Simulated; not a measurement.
# C4F2H4, r2SCAN: a self-consistent calculation at fixed positions

Program: an electronic-structure code (development build), plane waves with its own PAW datasets. The system is an isolated atom, molecule or cluster in a periodic box.

## Input

Lengths are in Å, energies in eV and positions fractional. Keys for the starting density, mixing and convergence are left out.

```yaml
crystal:
  lattice:
    - [9.099215, 0.0, 0.0]
    - [0.0, 11.604852, 0.0]
    - [0.0, 0.0, 10.553735]
  atoms:
    - { symbol: C, position: [0.485207611, 0.427039635, 0.512945391] }
    - { symbol: C, position: [0.510385203, 0.401512668, 0.39741637] }
    - { symbol: C, position: [0.564069158, 0.52578484, 0.575217749] }
    - { symbol: C, position: [0.562301109, 0.632377367, 0.527367003] }
    - { symbol: F, position: [0.389271037, 0.369401119, 0.576243337] }
    - { symbol: H, position: [0.589300722, 0.453882433, 0.344041705] }
    - { symbol: F, position: [0.444525904, 0.305222419, 0.335621547] }
    - { symbol: H, position: [0.610728963, 0.51666635, 0.664378453] }
    - { symbol: H, position: [0.502484477, 0.63803323, 0.433636512] }
    - { symbol: H, position: [0.609017048, 0.694777581, 0.564407667] }
kpoints:
  mp_grid: { grid: [1, 1, 1], shift: [0.0, 0.0, 0.0] }
magnetization:
  spin_polarized: false
scf:
  occupations: { method: fermi_dirac }
  lower_state_search: "off"
hamiltonian:
  pseudopotentials: { kind: paw }
  xc: r2scan
basis:
  ecutwfc: 500
```

## Result

- Free energy: -2686.1901 eV per cell, -268.6190 eV per atom (its zero depends on the PAW datasets)
- Energy extrapolated to zero smearing: -2686.1901 eV per cell
- Valence electrons: 34
- k-points at the start of the run: 1
- Spin: not polarised

Electrons near each atom are the smooth valence density's integral over a sphere (radii in Å: C 1.06, F 0.96, H 0.66). The spheres may overlap, only waves up to 11 Å⁻¹ are summed, and the values aren't ionic charges.

| Atom | Electrons |
|---|---|
| C 1 | 5.38 |
| C 2 | 4.81 |
| C 3 | 4.69 |
| C 4 | 4.71 |
| F 5 | 6.93 |
| H 6 | 0.86 |
| F 7 | 6.77 |
| H 8 | 0.94 |
| H 9 | 0.83 |
| H 10 | 1.11 |

Long-wave Fourier components of the smooth valence density, as its integral over the cell times exp(-iG·r), in electrons:

| h k l | d, Å | Re | Im |
|---|---|---|---|
| 0 1 0 | 11.605 | -22.8 | -10.6 |
| 0 0 1 | 10.554 | -26.4 | -2.34 |
| 1 0 0 | 9.099 | -29.2 | -2.31 |
| 0 1 1 | 7.808 | 12.9 | 5.72 |
| 0 1 -1 | 7.808 | 23.8 | 7.06 |
| 1 1 0 | 7.160 | 12.5 | 9.42 |
| 1 -1 0 | 7.160 | 26.6 | -8.87 |
| 1 0 1 | 6.891 | 21.6 | 4.36 |
| 1 0 -1 | 6.891 | 23.6 | -1.54 |
| 1 1 1 | 5.925 | -4.91 | -5.89 |
| 1 1 -1 | 5.925 | -15.7 | -5.37 |
| 1 -1 1 | 5.925 | -26.3 | 5.44 |
| 1 -1 -1 | 5.925 | -16.1 | 4.82 |
| 0 2 0 | 5.802 | 1.30 | 10.8 |

This state isn't known to be the ground state.
